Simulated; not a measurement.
# Sb2, PBE: a self-consistent calculation at fixed positions

Program: an electronic-structure code (development build), plane waves with its own PAW datasets. The cell is a known structure type with other elements put in, then strained and with its atoms displaced. It was generated, and needn't be a real material.

## Input

Lengths are in Å, energies in eV and positions fractional. Keys for the starting density, mixing and convergence are left out.

```yaml
crystal:
  lattice:
    - [2.116468, 3.65028, 0.045339]
    - [-2.105043, 3.643684, 0.081898]
    - [-0.036615, -2.3654, 3.77728]
  atoms:
    - { symbol: Sb, position: [0.981045, 0.999615, 0.98225] }
    - { symbol: Sb, position: [0.521198, 0.481772, 0.500892] }
kpoints:
  mp_grid: { grid: [5, 5, 5], shift: [0.5, 0.5, 0.0] }
magnetization:
  spin_polarized: false
scf:
  occupations: { method: fermi_dirac }
  lower_state_search: "off"
hamiltonian:
  pseudopotentials: { kind: paw }
  xc: pbe
basis:
  ecutwfc: 420
```

## Result

- Free energy: -12968.8597 eV per cell, -6484.4298 eV per atom (its zero depends on the PAW datasets)
- Energy extrapolated to zero smearing: -12968.8437 eV per cell
- Valence electrons: 30
- k-points at the start of the run: 63
- Spin: not polarised

Electrons near each atom are the smooth valence density's integral over a sphere (radii in Å: Sb 1.40). The spheres may overlap, only waves up to 11 Å⁻¹ are summed, and the values aren't ionic charges.

| Atom | Electrons |
|---|---|
| Sb 1 | 13.03 |
| Sb 2 | 13.03 |

Long-wave Fourier components of the smooth valence density, as its integral over the cell times exp(-iG·r), in electrons:

| h k l | d, Å | Re | Im |
|---|---|---|---|
| 0 0 1 | 3.817 | -0.07 | 1.23 |
| 0 1 0 | 3.508 | 0.07 | -1.11 |
| 1 0 0 | 3.488 | 0.02 | 2.49 |
| 1 1 -1 | 3.439 | 0.00 | 0.22 |
| 1 1 0 | 3.125 | 18.2 | 0.94 |
| 1 0 -1 | 3.080 | 18.0 | -1.08 |
| 0 1 -1 | 3.032 | 17.7 | 0.10 |
| 0 1 1 | 2.288 | 13.5 | 1.52 |
| 1 0 1 | 2.257 | 13.2 | 0.61 |
| 1 1 -2 | 2.215 | 13.1 | -0.71 |
| 1 -1 0 | 2.111 | 12.2 | -0.80 |
| 2 1 -1 | 2.109 | 12.3 | -0.11 |
| 1 2 -1 | 2.103 | 12.4 | 0.70 |
| 1 1 1 | 1.970 | -0.15 | 1.44 |

This state isn't known to be the ground state.
